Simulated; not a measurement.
# Cr3S6Li3, BLYP: a self-consistent calculation at fixed positions

Program: an electronic-structure code (development build), plane waves with its own PAW datasets. The cell is a slab in vacuum. It was generated, and needn't be a real material.

## Input

Lengths are in Å, energies in eV and positions fractional. Keys for the starting density, mixing and convergence are left out.

```yaml
crystal:
  lattice:
    - [6.108518, 0.0, 0.0]
    - [-0.080145, 3.485668, 0.0]
    - [0.0, 0.0, 25.01468539]
  atoms:
    - { symbol: Cr, position: [0.002973, 0.115405, 0.3398004], spin: 3.0 }
    - { symbol: Cr, position: [0.976862, 0.610608, 0.46587947], spin: -3.0 }
    - { symbol: Cr, position: [0.938346, 0.211415, 0.57521396], spin: 3.0 }
    - { symbol: S, position: [0.216095, 0.515099, 0.37336606] }
    - { symbol: S, position: [0.19935, 0.094937, 0.51323572] }
    - { symbol: S, position: [0.143862, 0.626457, 0.61568585] }
    - { symbol: S, position: [0.729093, 0.166192, 0.42285946] }
    - { symbol: S, position: [0.708412, 0.69438, 0.54453015] }
    - { symbol: S, position: [0.715049, 0.156035, 0.6601996] }
    - { symbol: Li, position: [0.498256, 0.074063, 0.3457958] }
    - { symbol: Li, position: [0.443705, 0.700664, 0.46696517] }
    - { symbol: Li, position: [0.385313, 0.155172, 0.58179375] }
kpoints:
  mp_grid: { grid: [3, 5, 1], shift: [0.0, 0.5, 0.0] }
magnetization:
  spin_polarized: true
scf:
  occupations: { method: fermi_dirac }
hamiltonian:
  pseudopotentials: { kind: paw }
  xc: blyp
efield:
  axis: 3
  dipole_correction: true
basis:
  ecutwfc: 420
```

## Result

- Free energy: -16214.1861 eV per cell, -1351.1822 eV per atom (its zero depends on the PAW datasets)
- Energy extrapolated to zero smearing: -16214.0970 eV per cell
- Valence electrons: 87
- k-points at the start of the run: 8
- Spin: collinear
- Total spin moment of the cell: about 3.6 μB

Electrons near each atom are the smooth valence density's integral over a sphere (radii in Å: Cr 1.40, S 1.32, Li 1.40). The spheres may overlap, only waves up to 11 Å⁻¹ are summed, and the values aren't ionic charges. The spin moments are the program's own, from other spheres that don't overlap.

| Atom | Electrons | Spin moment, μB |
|---|---|---|
| Cr 1 | 13.25 | 3.06 |
| Cr 2 | 13.09 | -2.61 |
| Cr 3 | 13.70 | 1.96 |
| S 4 | 5.55 | 0.00 |
| S 5 | 5.55 | 0.02 |
| S 6 | 5.36 | -0.11 |
| S 7 | 5.36 | 0.04 |
| S 8 | 5.40 | 0.02 |
| S 9 | 4.92 | -0.15 |
| Li 10 | 2.66 | 0.02 |
| Li 11 | 2.76 | 0.00 |
| Li 12 | 3.18 | 0.00 |

Long-wave Fourier components of the smooth valence density, as the integral over the cell of the density times exp(-iG·r), in electrons:

| h k l | d, Å | Re | Im |
|---|---|---|---|
| 0 0 1 | 25.015 | -69.1 | -5.82 |
| 0 0 2 | 12.507 | 29.4 | 3.91 |
| 0 0 3 | 8.338 | 3.80 | 5.22 |
| 0 0 4 | 6.254 | -12.9 | -13.0 |
| 1 0 0 | 6.107 | 32.2 | 4.77 |
| 1 0 1 | 5.933 | -30.5 | -9.87 |
| 1 0 -1 | 5.933 | -20.7 | 1.83 |
| 1 0 2 | 5.488 | 15.9 | 6.83 |
| 1 0 -2 | 5.488 | 5.80 | -1.55 |
| 0 0 5 | 5.003 | 3.68 | 11.1 |
| 1 0 3 | 4.927 | 0.47 | 2.18 |
| 1 0 -3 | 4.927 | 1.82 | -5.87 |
| 1 0 4 | 4.369 | -7.60 | -8.91 |
| 1 0 -4 | 4.369 | -0.20 | 11.4 |

This state isn't known to be the ground state.
